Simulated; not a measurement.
# Cd2Mg6, PBE: a self-consistent calculation at fixed positions

Program: an electronic-structure code (development build), plane waves with its own PAW datasets. The cell is strained, with displaced atoms. It was generated, and needn't be a real material.

## Input

Lengths are in Å, energies in eV and positions fractional. Keys for the starting density, mixing and convergence are left out.

```yaml
crystal:
  lattice:
    - [6.174628, 0.007533, -0.045755]
    - [-3.080791, 5.285201, -0.010264]
    - [-0.036775, -0.030757, 4.939771]
  atoms:
    - { symbol: Cd, position: [0.344028, 0.683647, 0.250853] }
    - { symbol: Cd, position: [0.668161, 0.348339, 0.765048] }
    - { symbol: Mg, position: [0.828729, 0.658647, 0.242587] }
    - { symbol: Mg, position: [0.172126, 0.829673, 0.752228] }
    - { symbol: Mg, position: [0.324209, 0.157202, 0.257482] }
    - { symbol: Mg, position: [0.18629, 0.325653, 0.743736] }
    - { symbol: Mg, position: [0.843295, 0.175105, 0.270039] }
    - { symbol: Mg, position: [0.658279, 0.851263, 0.749168] }
kpoints:
  mp_grid: { grid: [4, 4, 4], shift: [0.0, 0.5, 0.5] }
magnetization:
  spin_polarized: false
scf:
  occupations: { method: fermi_dirac }
  lower_state_search: "off"
hamiltonian:
  pseudopotentials: { kind: paw }
  xc: pbe
basis:
  ecutwfc: 420
```

## Result

- Free energy: -28052.0096 eV per cell, -3506.5012 eV per atom (its zero depends on the PAW datasets)
- Energy extrapolated to zero smearing: -28051.9543 eV per cell
- Valence electrons: 100
- k-points at the start of the run: 32
- Spin: not polarised

Electrons near each atom are the smooth valence density's integral over a sphere (radii in Å: Cd 1.40, Mg 1.40). The spheres may overlap, only waves up to 11 Å⁻¹ are summed, and the values aren't ionic charges.

| Atom | Electrons |
|---|---|
| Cd 1 | 18.85 |
| Cd 2 | 18.86 |
| Mg 3 | 8.97 |
| Mg 4 | 8.97 |
| Mg 5 | 8.98 |
| Mg 6 | 8.97 |
| Mg 7 | 8.96 |
| Mg 8 | 8.97 |

Long-wave Fourier components of the smooth valence density, as its integral over the cell times exp(-iG·r), in electrons:

| h k l | d, Å | Re | Im |
|---|---|---|---|
| 1 0 0 | 5.338 | -10.5 | -0.57 |
| 1 -1 0 | 5.327 | -8.58 | -1.08 |
| 0 1 0 | 5.289 | -7.73 | 0.91 |
| 0 0 1 | 4.939 | 0.18 | 0.00 |
| 1 0 -1 | 3.660 | 11.1 | 2.29 |
| 1 -1 -1 | 3.634 | -13.3 | -3.88 |
| 0 1 -1 | 3.632 | -14.7 | 1.94 |
| 1 -1 1 | 3.610 | 12.5 | -1.27 |
| 1 0 1 | 3.591 | -12.8 | 0.30 |
| 0 1 1 | 3.587 | 11.6 | -0.79 |
| 2 -1 0 | 3.087 | 13.0 | -2.16 |
| 1 1 0 | 3.065 | 12.8 | -5.14 |
| 1 -2 0 | 3.059 | 12.6 | 8.29 |
| 2 0 0 | 2.669 | -32.4 | 1.51 |

This state isn't known to be the ground state.
